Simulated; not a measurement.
# TbO, PBE: a self-consistent calculation at fixed positions

Program: an electronic-structure code (development build), plane waves with its own PAW datasets. The cell is a known structure type with other elements put in, then strained and with its atoms displaced. It was generated, and needn't be a real material.

## Input

Lengths are in Å, energies in eV and positions fractional. Keys for the starting density, mixing and convergence are left out.

```yaml
crystal:
  lattice:
    - [0.099635, 2.476899, 2.487665]
    - [2.48696, 0.106199, 2.481101]
    - [2.540073, 2.523447, 0.053087]
  atoms:
    - { symbol: Tb, position: [0.936811, 0.97472, 0.063828] }
    - { symbol: O, position: [0.540743, 0.558751, 0.514606] }
kpoints:
  mp_grid: { grid: [6, 6, 6], shift: [0.5, 0.0, 0.5] }
magnetization:
  spin_polarized: false
scf:
  occupations: { method: gaussian, width: 0.0227 }
  lower_state_search: "off"
hamiltonian:
  pseudopotentials: { kind: paw }
  xc: pbe
basis:
  ecutwfc: 420
```

## Result

- Free energy: -10508.5802 eV per cell, -5254.2901 eV per atom (its zero depends on the PAW datasets)
- Energy extrapolated to zero smearing: -10508.5763 eV per cell
- Valence electrons: 25
- k-points at the start of the run: 108
- Spin: not polarised

Electrons near each atom are the smooth valence density's integral over a sphere (radii in Å: Tb 1.40, O 0.95). The spheres may overlap, only waves up to 11 Å⁻¹ are summed, and the values aren't ionic charges.

| Atom | Electrons |
|---|---|
| Tb 1 | 17.26 |
| O 2 | 5.72 |

Long-wave Fourier components of the smooth valence density, as its integral over the cell times exp(-iG·r), in electrons:

| h k l | d, Å | Re | Im |
|---|---|---|---|
| 1 1 1 | 2.936 | 8.07 | 4.70 |
| 0 0 1 | 2.853 | 6.02 | -3.99 |
| 1 0 0 | 2.781 | 6.04 | 5.35 |
| 0 1 0 | 2.771 | 6.88 | 3.27 |
| 0 1 1 | 2.460 | 13.0 | -4.09 |
| 1 1 0 | 2.457 | 11.5 | 2.90 |
| 1 0 1 | 2.443 | 13.4 | -1.35 |
| 1 1 2 | 1.790 | 8.09 | -3.45 |
| 1 2 1 | 1.754 | 7.13 | -0.26 |
| 2 1 1 | 1.753 | 6.75 | 1.24 |
| 1 0 -1 | 1.723 | 6.61 | 3.96 |
| 0 1 -1 | 1.712 | 7.37 | 2.54 |
| 1 -1 0 | 1.682 | 7.96 | 1.64 |
| 1 2 2 | 1.519 | 4.11 | 1.25 |

This state isn't known to be the ground state.
